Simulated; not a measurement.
# Pr2Co2SiC, a composed functional: a self-consistent calculation at fixed positions

Program: an electronic-structure code (development build), plane waves with its own PAW datasets. The cell is disordered. It was generated, and needn't be a real material.

## Input

Lengths are in Å, energies in eV and positions fractional. Keys for the starting density, mixing and convergence are left out.

```yaml
crystal:
  lattice:
    - [5.050154, -0.958336, 1.544493]
    - [0.653486, 5.222566, -1.036559]
    - [0.068898, -0.797256, 4.661328]
  atoms:
    - { symbol: Pr, position: [0.454261, 0.220317, 0.20507] }
    - { symbol: Pr, position: [0.948277, 0.821307, 0.428695] }
    - { symbol: Co, position: [0.628542, 0.667457, 0.972529] }
    - { symbol: Co, position: [0.018105, 0.333315, 0.885419] }
    - { symbol: Si, position: [0.389068, 0.821121, 0.637709] }
    - { symbol: C, position: [0.878224, 0.281295, 0.384349] }
kpoints:
  mp_grid: { grid: [4, 4, 4], shift: [0.0, 0.5, 0.0] }
magnetization:
  spin_polarized: false
scf:
  occupations: { method: cold, width: 0.0443 }
  lower_state_search: "off"
hamiltonian:
  pseudopotentials: { kind: paw }
  xc:
    exchange: { pbe: { weight: 1.0, kappa: 1.202, mu: 0.1755 } }
    correlation: pbe
basis:
  ecutwfc: 420
```

## Result

- Free energy: -24882.1421 eV per cell, -4147.0237 eV per atom (its zero depends on the PAW datasets)
- Energy extrapolated to zero smearing: -24882.1420 eV per cell
- Valence electrons: 68
- k-points at the start of the run: 32
- Spin: not polarised

Electrons near each atom are the smooth valence density's integral over a sphere (radii in Å: Pr 1.40, Co 1.39, Si 1.40, C 1.06). The spheres may overlap, only waves up to 11 Å⁻¹ are summed, and the values aren't ionic charges.

| Atom | Electrons |
|---|---|
| Pr 1 | 10.42 |
| Pr 2 | 10.47 |
| Co 3 | 16.31 |
| Co 4 | 16.26 |
| Si 5 | 3.18 |
| C 6 | 3.31 |

Long-wave Fourier components of the smooth valence density, as its integral over the cell times exp(-iG·r), in electrons:

| h k l | d, Å | Re | Im |
|---|---|---|---|
| 1 0 0 | 5.072 | 4.88 | 10.3 |
| 0 1 0 | 5.019 | -8.82 | -1.64 |
| 0 0 1 | 4.209 | 16.3 | 0.20 |
| 0 1 -1 | 3.942 | -13.4 | 3.20 |
| 1 0 1 | 3.881 | -7.59 | 14.2 |
| 1 -1 1 | 3.667 | -9.89 | 9.93 |
| 1 1 0 | 3.569 | -12.4 | -14.8 |
| 1 -1 0 | 3.566 | 9.56 | 6.24 |
| 1 0 -1 | 2.837 | -5.89 | -2.59 |
| 0 1 1 | 2.796 | -11.7 | -8.07 |
| 1 1 -1 | 2.752 | -24.9 | -15.9 |
| 1 1 1 | 2.694 | 2.92 | -23.7 |
| 0 2 -1 | 2.568 | -2.44 | -7.58 |
| 2 0 1 | 2.547 | 13.6 | -14.0 |

This state isn't known to be the ground state.
